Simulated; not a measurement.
# LiGa3Au, r2SCAN: a self-consistent calculation at fixed positions

Program: an electronic-structure code (development build), plane waves with its own PAW datasets. The cell is a known structure type with other elements put in, then strained and with its atoms displaced. It was generated, and needn't be a real material.

## Input

Lengths are in Å, energies in eV and positions fractional. Keys for the starting density, mixing and convergence are left out.

```yaml
crystal:
  lattice:
    - [0.001716, 4.33566, 0.009657]
    - [4.294294, 0.001716, 0.00231]
    - [2.145068, 2.156412, -5.504618]
  atoms:
    - { symbol: Li, position: [0.638891, 0.620473, 0.768442] }
    - { symbol: Ga, position: [0.770683, 0.253315, 0.477695] }
    - { symbol: Ga, position: [0.233119, 0.769982, 0.484505] }
    - { symbol: Au, position: [0.93462, 0.988179, 0.023285] }
    - { symbol: Ga, position: [0.401802, 0.425522, 0.195164] }
kpoints:
  mp_grid: { grid: [5, 5, 3], shift: [0.5, 0.5, 0.0] }
magnetization:
  spin_polarized: false
scf:
  occupations: { method: fermi_dirac }
  lower_state_search: "off"
hamiltonian:
  pseudopotentials: { kind: paw }
  xc: r2scan
basis:
  ecutwfc: 500
```

## Result

- Free energy: -24738.3170 eV per cell, -4947.6634 eV per atom (its zero depends on the PAW datasets)
- Energy extrapolated to zero smearing: -24738.2833 eV per cell
- Valence electrons: 61
- k-points at the start of the run: 38
- Spin: not polarised

Electrons near each atom are the smooth valence density's integral over a sphere (radii in Å: Li 1.40, Ga 1.40, Au 1.40). The spheres may overlap, only waves up to 11 Å⁻¹ are summed, and the values aren't ionic charges.

| Atom | Electrons |
|---|---|
| Li 1 | 2.79 |
| Ga 2 | 11.83 |
| Ga 3 | 11.83 |
| Au 4 | 17.65 |
| Ga 5 | 11.94 |

Long-wave Fourier components of the smooth valence density, as its integral over the cell times exp(-iG·r), in electrons:

| h k l | d, Å | Re | Im |
|---|---|---|---|
| 0 0 1 | 5.511 | -2.33 | -13.4 |
| 1 0 0 | 4.041 | 5.86 | 1.38 |
| 1 0 1 | 4.029 | 1.61 | 8.37 |
| 0 1 0 | 4.003 | 4.63 | -2.23 |
| 0 1 1 | 4.000 | 3.66 | 4.68 |
| 1 1 1 | 3.052 | 3.90 | 1.73 |
| 1 -1 0 | 3.050 | 4.20 | 3.99 |
| 1 0 -1 | 2.809 | 10.5 | -0.95 |
| 1 0 2 | 2.797 | 15.2 | 8.42 |
| 0 1 -1 | 2.793 | 12.3 | -4.72 |
| 0 1 2 | 2.790 | 16.8 | 4.37 |
| 0 0 2 | 2.755 | 18.9 | -4.18 |
| 1 1 0 | 2.674 | 29.9 | 9.29 |
| 1 -1 -1 | 2.671 | 27.4 | 10.5 |

This state isn't known to be the ground state.
